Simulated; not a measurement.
# Rb3Hg3, PBE: a self-consistent calculation at fixed positions

Program: an electronic-structure code (development build), plane waves with its own PAW datasets. The cell is a known structure type with other elements put in, at an estimated volume. It was generated, and needn't be a real material.

## Input

Lengths are in Å, energies in eV and positions fractional. Keys for the starting density, mixing and convergence are left out.

```yaml
crystal:
  lattice:
    - [3.345215, 5.79408, 0.0]
    - [-3.345215, 5.79408, 0.0]
    - [0.0, 0.0, 5.217546]
  atoms:
    - { symbol: Rb, position: [0.5, 0.5, 0.0] }
    - { symbol: Rb, position: [0.5, 0.0, 0.0] }
    - { symbol: Rb, position: [0.0, 0.5, 0.0] }
    - { symbol: Hg, position: [0.3333, 0.3334, 0.5] }
    - { symbol: Hg, position: [0.6666, 0.6667, 0.5] }
    - { symbol: Hg, position: [0.0, 0.0, 0.0] }
kpoints:
  mp_grid: { grid: [3, 3, 4], shift: [0.0, 0.0, 0.0] }
magnetization:
  spin_polarized: false
scf:
  occupations: { method: gaussian, width: 0.156 }
  lower_state_search: "off"
hamiltonian:
  pseudopotentials: { kind: paw }
  xc: pbe
basis:
  ecutwfc: 420
```

## Result

- Free energy: -51239.9530 eV per cell, -8539.9922 eV per atom (its zero depends on the PAW datasets)
- Energy extrapolated to zero smearing: -51239.9121 eV per cell
- Valence electrons: 87
- k-points at the start of the run: 12
- Spin: not polarised

Electrons near each atom are the smooth valence density's integral over a sphere (radii in Å: Rb 1.40, Hg 1.40). The spheres may overlap, only waves up to 11 Å⁻¹ are summed, and the values aren't ionic charges.

| Atom | Electrons |
|---|---|
| Rb 1 | 7.55 |
| Rb 2 | 7.55 |
| Rb 3 | 7.55 |
| Hg 4 | 18.60 |
| Hg 5 | 18.60 |
| Hg 6 | 18.56 |

Long-wave Fourier components of the smooth valence density, as its integral over the cell times exp(-iG·r), in electrons:

| h k l | d, Å | Re | Im |
|---|---|---|---|
| 0 1 0 | 5.794 | -6.89 | 0.01 |
| 1 0 0 | 5.794 | -6.89 | -0.01 |
| 1 1 0 | 5.794 | -6.88 | 0.00 |
| 0 0 1 | 5.218 | 2.59 | 0.00 |
| 0 1 1 | 3.877 | 24.4 | 0.00 |
| 0 1 -1 | 3.877 | 24.4 | 0.00 |
| 1 0 1 | 3.877 | 24.4 | 0.00 |
| 1 0 -1 | 3.877 | 24.4 | 0.00 |
| 1 1 1 | 3.877 | 24.4 | 0.00 |
| 1 1 -1 | 3.877 | 24.4 | 0.00 |
| 1 -1 0 | 3.345 | 36.1 | 0.02 |
| 1 2 0 | 3.345 | 36.1 | -0.01 |
| 2 1 0 | 3.345 | 36.1 | 0.01 |
| 0 2 0 | 2.897 | 11.9 | 0.01 |

This state isn't known to be the ground state.
